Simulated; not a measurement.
# C4K2Co2, r2SCAN +U with spin-orbit coupling: a self-consistent calculation at fixed positions

Program: an electronic-structure code (development build), plane waves with its own PAW datasets. The cell is a known structure type with other elements put in, at an estimated volume. It was generated, and needn't be a real material.

## Input

Lengths are in Å, energies in eV and positions fractional. Keys for the starting density, mixing and convergence are left out.

```yaml
crystal:
  lattice:
    - [4.844061, 0.0, 0.0]
    - [0.0, 4.844061, 0.0]
    - [0.0, 0.0, 7.505937]
  atoms:
    - { symbol: C, position: [0.1223, 0.5, 0.5] }
    - { symbol: C, position: [0.5, 0.1223, 0.0] }
    - { symbol: C, position: [0.8777, 0.5, 0.5] }
    - { symbol: C, position: [0.5, 0.8777, 0.0] }
    - { symbol: K, position: [0.0, 0.0, 0.25] }
    - { symbol: K, position: [0.0, 0.0, 0.75] }
    - { symbol: Co, position: [0.5, 0.5, 0.0], spin: 3, spin_axis: [0.0, 0.0, 1.0] }
    - { symbol: Co, position: [0.5, 0.5, 0.5], spin: -3, spin_axis: [0.0, 0.0, 1.0] }
kpoints:
  mp_grid: { grid: [4, 4, 3], shift: [0.5, 0.5, 0.0] }
magnetization:
  noncollinear: true
  spin_orbit: true
scf:
  occupations: { method: fermi_dirac }
hamiltonian:
  pseudopotentials: { kind: paw_fr }
  xc: r2scan
  hubbard:
    projectors: all-electron-ortho-atomic
    sites: [{ species: Co, l: d, u_eff: 3.19 }]
basis:
  ecutwfc: 500
```

## Result

- Free energy: -14344.8458 eV per cell, -1793.1057 eV per atom (its zero depends on the PAW datasets)
- Energy extrapolated to zero smearing: -14344.8458 eV per cell
- Valence electrons: 68
- k-points at the start of the run: 48 (the crystal's symmetry wasn't imposed)
- Spin: spinor wavefunctions
- Total spin moment of the cell: about (0.0, 0.0, 0.0) μB

Electrons near each atom are the smooth valence density's integral over a sphere (radii in Å: C 1.06, K 1.40, Co 1.39). The spheres may overlap, only waves up to 11 Å⁻¹ are summed, and the values aren't ionic charges. The spin moments are the program's own, under a smooth weight round each atom that overlaps its neighbours', so an atom can show some of a neighbour's spin and they needn't add up to the total.

| Atom | Electrons | Spin moment (x, y, z), μB |
|---|---|---|
| C 1 | 4.55 | 0.00, 0.00, -0.14 |
| C 2 | 4.55 | 0.00, 0.00, 0.14 |
| C 3 | 4.55 | 0.00, 0.00, -0.14 |
| C 4 | 4.55 | 0.00, 0.00, 0.14 |
| K 5 | 7.81 | 0.00, 0.00, 0.00 |
| K 6 | 7.81 | 0.00, 0.00, 0.00 |
| Co 7 | 16.89 | 0.00, 0.00, 1.86 |
| Co 8 | 16.89 | 0.00, 0.00, -1.86 |

Eigenvalues of the Hubbard occupation matrices (spin and orbital together):

- Co 7 3d: 0.02 0.02 0.82 0.87 0.96 0.96 0.96 0.96 1.00 1.00
- Co 8 3d: 0.02 0.02 0.82 0.87 0.96 0.96 0.96 0.96 1.00 1.00

Long-wave Fourier components of the smooth valence density, as its integral over the cell times exp(-iG·r), in electrons:

| h k l | d, Å | Re | Im |
|---|---|---|---|
| 0 1 0 | 4.844 | -18.0 | 0.00 |
| 1 0 0 | 4.844 | -18.0 | 0.00 |
| 0 1 1 | 4.070 | 10.6 | 0.00 |
| 0 1 -1 | 4.070 | 10.6 | 0.00 |
| 1 0 1 | 4.070 | -10.6 | 0.00 |
| 1 0 -1 | 4.070 | -10.6 | 0.00 |
| 0 0 2 | 3.753 | 27.3 | 0.00 |
| 1 1 0 | 3.425 | 30.1 | 0.00 |
| 1 -1 0 | 3.425 | 30.1 | 0.00 |
| 0 1 2 | 2.967 | -36.3 | 0.00 |
| 0 1 -2 | 2.967 | -36.3 | 0.00 |
| 1 0 2 | 2.967 | -36.3 | 0.00 |
| 1 0 -2 | 2.967 | -36.3 | 0.00 |
| 1 1 2 | 2.530 | 8.89 | 0.00 |

This state isn't known to be the ground state.
